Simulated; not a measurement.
# O3Zr3Ge, r2SCAN: a self-consistent calculation at fixed positions

Program: an electronic-structure code (development build), plane waves with its own PAW datasets. The system is an isolated atom, molecule or cluster in a periodic box.

## Input

Lengths are in Å, energies in eV and positions fractional. Keys for the starting density, mixing and convergence are left out.

```yaml
crystal:
  lattice:
    - [12.201256, 0.0, 0.0]
    - [0.0, 12.144464, 0.0]
    - [0.0, 0.0, 12.273247]
  atoms:
    - { symbol: O, position: [0.50982139, 0.481416239, 0.359840338] }
    - { symbol: O, position: [0.584203505, 0.363656157, 0.543456676] }
    - { symbol: O, position: [0.460238785, 0.536101378, 0.555479645] }
    - { symbol: Zr, position: [0.418118728, 0.374443945, 0.463838825] }
    - { symbol: Zr, position: [0.552417524, 0.636343843, 0.405168511] }
    - { symbol: Zr, position: [0.638036503, 0.487511616, 0.640159662] }
    - { symbol: Ge, position: [0.361963497, 0.615828721, 0.635678357] }
kpoints:
  mp_grid: { grid: [1, 1, 1], shift: [0.0, 0.0, 0.0] }
magnetization:
  spin_polarized: false
scf:
  occupations: { method: fermi_dirac }
  lower_state_search: "off"
hamiltonian:
  pseudopotentials: { kind: paw }
  xc: r2scan
basis:
  ecutwfc: 500
```

## Result

- Free energy: -18583.6119 eV per cell, -2654.8017 eV per atom (its zero depends on the PAW datasets)
- Energy extrapolated to zero smearing: -18583.3708 eV per cell
- Valence electrons: 68
- k-points at the start of the run: 1
- Spin: not polarised

Electrons near each atom are the smooth valence density's integral over a sphere (radii in Å: O 0.95, Zr 1.40, Ge 1.40). The spheres may overlap, only waves up to 11 Å⁻¹ are summed, and the values aren't ionic charges.

| Atom | Electrons |
|---|---|
| O 1 | 5.63 |
| O 2 | 5.60 |
| O 3 | 5.69 |
| Zr 4 | 9.78 |
| Zr 5 | 9.85 |
| Zr 6 | 9.86 |
| Ge 7 | 12.84 |

Long-wave Fourier components of the smooth valence density, as its integral over the cell times exp(-iG·r), in electrons:

| h k l | d, Å | Re | Im |
|---|---|---|---|
| 0 0 1 | 12.273 | -51.7 | 9.16 |
| 1 0 0 | 12.201 | -53.4 | -1.84 |
| 0 1 0 | 12.145 | -52.4 | 4.87 |
| 1 0 1 | 8.653 | 43.5 | -1.09 |
| 1 0 -1 | 8.653 | 39.1 | 4.81 |
| 0 1 1 | 8.633 | 36.2 | -9.60 |
| 0 1 -1 | 8.633 | 42.3 | 7.23 |
| 1 1 0 | 8.607 | 45.1 | -2.96 |
| 1 -1 0 | 8.607 | 37.3 | 2.91 |
| 1 1 1 | 7.047 | -32.6 | 10.9 |
| 1 1 -1 | 7.047 | -33.9 | -11.5 |
| 1 -1 1 | 7.047 | -31.2 | -5.99 |
| 1 -1 -1 | 7.047 | -27.9 | 3.87 |
| 0 0 2 | 6.137 | 17.3 | -9.71 |

This state isn't known to be the ground state.
